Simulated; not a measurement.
# PbPt, a composed functional with spin-orbit coupling: a self-consistent calculation at fixed positions

Program: an electronic-structure code (development build), plane waves with its own PAW datasets. The cell is a known structure type with other elements put in, at an estimated volume. It was generated, and needn't be a real material.

## Input

Lengths are in Å, energies in eV and positions fractional. Keys for the starting density, mixing and convergence are left out.

```yaml
crystal:
  lattice:
    - [0.0, 2.913835, 2.913835]
    - [2.913835, 0.0, 2.913835]
    - [2.913835, 2.913835, 0.0]
  atoms:
    - { symbol: Pb, position: [0.0, 0.0, 0.0] }
    - { symbol: Pt, position: [0.5, 0.5, 0.5] }
kpoints:
  mp_grid: { grid: [3, 3, 3], shift: [0, 0, 0] }
magnetization:
  noncollinear: true
  spin_orbit: true
scf:
  occupations: { method: fermi_dirac, width: 0.021 }
hamiltonian:
  pseudopotentials: { kind: paw_fr }
  xc: { exchange: pbe, correlation: pbe, exx: { coeff: 0.441 } }
basis:
  ecutwfc: 420
```

## Result

The hybrid ran on the mesh above. Its free energy and density were then corrected to a 5×5×5 mesh, by adding the change that a PBE run showed between the two meshes.

- Free energy: -24412.7757 eV per cell, -12206.3879 eV per atom (its zero depends on the PAW datasets)
- Valence electrons: 32
- Spin: spinor wavefunctions, with every site's spin moment under 0.01 μB

Electrons near each atom are the smooth valence density's integral over a sphere (radii in Å: Pb 1.40, Pt 1.40). The spheres may overlap, only waves up to 11 Å⁻¹ are summed, and the values aren't ionic charges.

| Atom | Electrons |
|---|---|
| Pb 1 | 11.96 |
| Pt 2 | 16.91 |

Long-wave Fourier components of the smooth valence density, as its integral over the cell times exp(-iG·r), in electrons:

| h k l | d, Å | Re | Im |
|---|---|---|---|
| 0 1 0 | 3.365 | -3.71 | 0.00 |
| 1 0 0 | 3.365 | -3.71 | 0.00 |
| 1 1 1 | 3.365 | -3.71 | 0.00 |
| 0 0 1 | 3.365 | -3.71 | 0.00 |
| 0 1 1 | 2.914 | 17.8 | 0.00 |
| 1 0 1 | 2.914 | 17.9 | 0.00 |
| 1 1 0 | 2.914 | 17.8 | 0.00 |
| 1 2 1 | 2.060 | 11.2 | 0.00 |
| 2 1 1 | 2.060 | 11.3 | 0.00 |
| 0 1 -1 | 2.060 | 11.3 | 0.00 |
| 1 0 -1 | 2.060 | 11.2 | 0.00 |
| 1 1 2 | 2.060 | 11.3 | 0.00 |
| 1 -1 0 | 2.060 | 11.3 | 0.00 |
| 1 2 2 | 1.757 | -1.57 | 0.00 |

A later search on this cell and these settings reached a lower state, so the state above isn't the ground state.
